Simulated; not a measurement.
# NaLi5Sn4, PBE: a self-consistent calculation at fixed positions

Program: an electronic-structure code (development build), plane waves with its own PAW datasets. The cell is strained, with displaced atoms. It was generated, and needn't be a real material.

## Input

Lengths are in Å, energies in eV and positions fractional. Keys for the starting density, mixing and convergence are left out.

```yaml
crystal:
  lattice:
    - [4.773862, -0.160307, -0.130626]
    - [-2.525761, 3.985135, 0.042767]
    - [-2.726446, 1.323371, 11.024185]
  atoms:
    - { symbol: Na, position: [0.485299, 0.464893, 0.488418] }
    - { symbol: Li, position: [0.598057, 0.425089, 0.776886] }
    - { symbol: Li, position: [0.943201, 0.054592, 0.824623] }
    - { symbol: Sn, position: [0.774429, 0.246346, 0.303578] }
    - { symbol: Sn, position: [0.644146, 0.292678, 0.042527] }
    - { symbol: Li, position: [0.844015, 0.128889, 0.564065] }
    - { symbol: Sn, position: [0.239749, 0.806548, 0.663904] }
    - { symbol: Li, position: [0.089355, 0.971591, 0.185863] }
    - { symbol: Sn, position: [0.316015, 0.690306, 0.944679] }
    - { symbol: Li, position: [0.155244, 0.872522, 0.416738] }
kpoints:
  mp_grid: { grid: [5, 5, 2], shift: [0.5, 0.5, 0.5] }
magnetization:
  spin_polarized: false
scf:
  occupations: { method: fermi_dirac }
  lower_state_search: "off"
hamiltonian:
  pseudopotentials: { kind: paw }
  xc: pbe
basis:
  ecutwfc: 420
```

## Result

- Free energy: -26608.2167 eV per cell, -2660.8217 eV per atom (its zero depends on the PAW datasets)
- Energy extrapolated to zero smearing: -26608.1576 eV per cell
- Valence electrons: 80
- k-points at the start of the run: 25
- Spin: not polarised

Electrons near each atom are the smooth valence density's integral over a sphere (radii in Å: Na 1.40, Li 1.40, Sn 1.40). The spheres may overlap, only waves up to 11 Å⁻¹ are summed, and the values aren't ionic charges.

| Atom | Electrons |
|---|---|
| Na 1 | 8.39 |
| Li 2 | 2.69 |
| Li 3 | 2.63 |
| Sn 4 | 12.27 |
| Sn 5 | 12.34 |
| Li 6 | 2.74 |
| Sn 7 | 12.31 |
| Li 8 | 2.60 |
| Sn 9 | 12.32 |
| Li 10 | 2.79 |

Long-wave Fourier components of the smooth valence density, as its integral over the cell times exp(-iG·r), in electrons:

| h k l | d, Å | Re | Im |
|---|---|---|---|
| 0 0 1 | 10.954 | 3.17 | 1.63 |
| 0 0 2 | 5.477 | 9.52 | 1.02 |
| 1 -1 -1 | 4.182 | -7.45 | -0.10 |
| 1 -1 0 | 4.025 | -21.7 | -6.21 |
| 1 0 0 | 3.890 | -10.8 | -1.24 |
| 1 0 -1 | 3.880 | -22.3 | 3.33 |
| 0 1 0 | 3.877 | -4.55 | -3.81 |
| 1 -1 -2 | 3.799 | 16.2 | -1.46 |
| 0 1 1 | 3.781 | -21.2 | -0.13 |
| 0 0 3 | 3.651 | 16.6 | 3.94 |
| 0 1 -1 | 3.541 | 16.8 | -1.16 |
| 1 0 1 | 3.484 | 13.3 | -0.21 |
| 1 -1 1 | 3.472 | -10.7 | 1.98 |
| 1 0 -2 | 3.462 | -11.6 | -3.86 |

This state isn't known to be the ground state.
